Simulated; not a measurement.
# Ca4N2, r2SCAN: a self-consistent calculation at fixed positions

Program: an electronic-structure code (development build), plane waves with its own PAW datasets. The cell is strained, with displaced atoms. It was generated, and needn't be a real material.

## Input

Lengths are in Å, energies in eV and positions fractional. Keys for the starting density, mixing and convergence are left out.

```yaml
crystal:
  lattice:
    - [5.485957, 3.169885, 0.000979]
    - [-1.828883, 3.170284, -0.000135]
    - [1.829623, 1.056914, 6.384649]
  atoms:
    - { symbol: Ca, position: [0.227932, 0.548233, 0.790795] }
    - { symbol: Ca, position: [0.731097, 0.045196, 0.841837] }
    - { symbol: Ca, position: [0.288981, 0.005796, 0.199072] }
    - { symbol: Ca, position: [0.791416, 0.511223, 0.207137] }
    - { symbol: "N", position: [0.013096, 0.96667, 0.991078] }
    - { symbol: "N", position: [0.507758, 0.452456, 0.978255] }
kpoints:
  mp_grid: { grid: [3, 5, 3], shift: [0.5, 0.0, 0.0] }
magnetization:
  spin_polarized: false
scf:
  occupations: { method: fermi_dirac, width: 0.0401 }
  lower_state_search: "off"
hamiltonian:
  pseudopotentials: { kind: paw }
  xc: r2scan
basis:
  ecutwfc: 500
```

## Result

- Free energy: -8060.7650 eV per cell, -1343.4608 eV per atom (its zero depends on the PAW datasets)
- Energy extrapolated to zero smearing: -8060.7610 eV per cell
- Valence electrons: 50
- k-points at the start of the run: 23
- Spin: not polarised

Electrons near each atom are the smooth valence density's integral over a sphere (radii in Å: Ca 1.40, N 1.02). The spheres may overlap, only waves up to 11 Å⁻¹ are summed, and the values aren't ionic charges.

| Atom | Electrons |
|---|---|
| Ca 1 | 8.58 |
| Ca 2 | 8.82 |
| Ca 3 | 8.51 |
| Ca 4 | 8.49 |
| N 5 | 4.80 |
| N 6 | 4.80 |

Long-wave Fourier components of the smooth valence density, as the integral over the cell of the density times exp(-iG·r), in electrons:

| h k l | d, Å | Re | Im |
|---|---|---|---|
| 0 0 1 | 6.384 | 21.4 | 0.09 |
| 1 0 0 | 6.015 | 0.26 | -0.16 |
| 1 0 1 | 5.285 | 0.74 | 1.51 |
| 1 0 -1 | 3.820 | -1.07 | 1.72 |
| 0 1 0 | 3.660 | 0.20 | -0.03 |
| 1 0 2 | 3.279 | -3.56 | 1.53 |
| 0 0 2 | 3.192 | -9.65 | 3.22 |
| 0 1 -1 | 3.175 | 2.08 | 0.17 |
| 0 1 1 | 3.175 | 2.05 | -1.61 |
| 1 1 0 | 3.128 | 5.83 | 1.93 |
| 1 -1 0 | 3.126 | 0.13 | -3.15 |
| 2 0 1 | 3.126 | 8.12 | -0.23 |
| 1 1 1 | 3.010 | -13.7 | 8.26 |
| 1 -1 1 | 3.008 | -15.4 | -2.72 |

This state isn't known to be the ground state.
